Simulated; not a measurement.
# Pr2Si2, r2SCAN: a self-consistent calculation at fixed positions

Program: an electronic-structure code (development build), plane waves with its own PAW datasets. The cell is a known structure type with other elements put in, at an estimated volume. It was generated, and needn't be a real material.

## Input

Lengths are in Å, energies in eV and positions fractional. Keys for the starting density, mixing and convergence are left out.

```yaml
crystal:
  lattice:
    - [4.805225, 0.0, 0.0]
    - [2.402613, -5.635942, 0.0]
    - [0.0, 0.0, -4.019277]
  atoms:
    - { symbol: Pr, position: [0.36, 0.28, 0.75] }
    - { symbol: Pr, position: [0.64, 0.72, 0.25] }
    - { symbol: Si, position: [0.066, 0.868, 0.75] }
    - { symbol: Si, position: [0.934, 0.132, 0.25] }
kpoints:
  mp_grid: { grid: [4, 3, 5], shift: [0.0, 0.0, 0.0] }
magnetization:
  spin_polarized: false
scf:
  occupations: { method: gaussian, width: 0.0288 }
  lower_state_search: standard
hamiltonian:
  pseudopotentials: { kind: paw }
  xc: r2scan
basis:
  ecutwfc: 500
```

## Result

- Free energy: -15175.0457 eV per cell, -3793.7614 eV per atom (its zero depends on the PAW datasets)
- Energy extrapolated to zero smearing: -15175.0383 eV per cell
- Valence electrons: 34
- k-points at the start of the run: 21
- Spin: not polarised

Electrons near each atom are the smooth valence density's integral over a sphere (radii in Å: Pr 1.40, Si 1.40). The spheres may overlap, only waves up to 11 Å⁻¹ are summed, and the values aren't ionic charges.

| Atom | Electrons |
|---|---|
| Pr 1 | 10.33 |
| Pr 2 | 10.33 |
| Si 3 | 3.26 |
| Si 4 | 3.26 |

Long-wave Fourier components of the smooth valence density, as the integral over the cell of the density times exp(-iG·r), in electrons:

| h k l | d, Å | Re | Im |
|---|---|---|---|
| 0 1 0 | 5.636 | 0.16 | 0.00 |
| 1 0 0 | 4.420 | -6.62 | 0.00 |
| 1 1 0 | 4.420 | -6.61 | 0.00 |
| 0 1 1 | 3.272 | 10.1 | 0.00 |
| 0 1 -1 | 3.272 | -10.1 | 0.00 |
| 1 0 1 | 2.974 | 9.23 | 0.00 |
| 1 0 -1 | 2.974 | -9.23 | 0.00 |
| 1 1 1 | 2.974 | -9.23 | 0.00 |
| 1 1 -1 | 2.974 | 9.23 | 0.00 |
| 1 2 0 | 2.960 | 10.1 | 0.00 |
| 1 -1 0 | 2.960 | 10.1 | 0.00 |
| 0 2 0 | 2.818 | -9.65 | 0.00 |
| 2 1 0 | 2.403 | 8.37 | 0.00 |
| 1 2 1 | 2.383 | -4.29 | 0.00 |

This state isn't known to be the ground state. Spin polarisation was switched off, and a magnetic state may lie much lower.
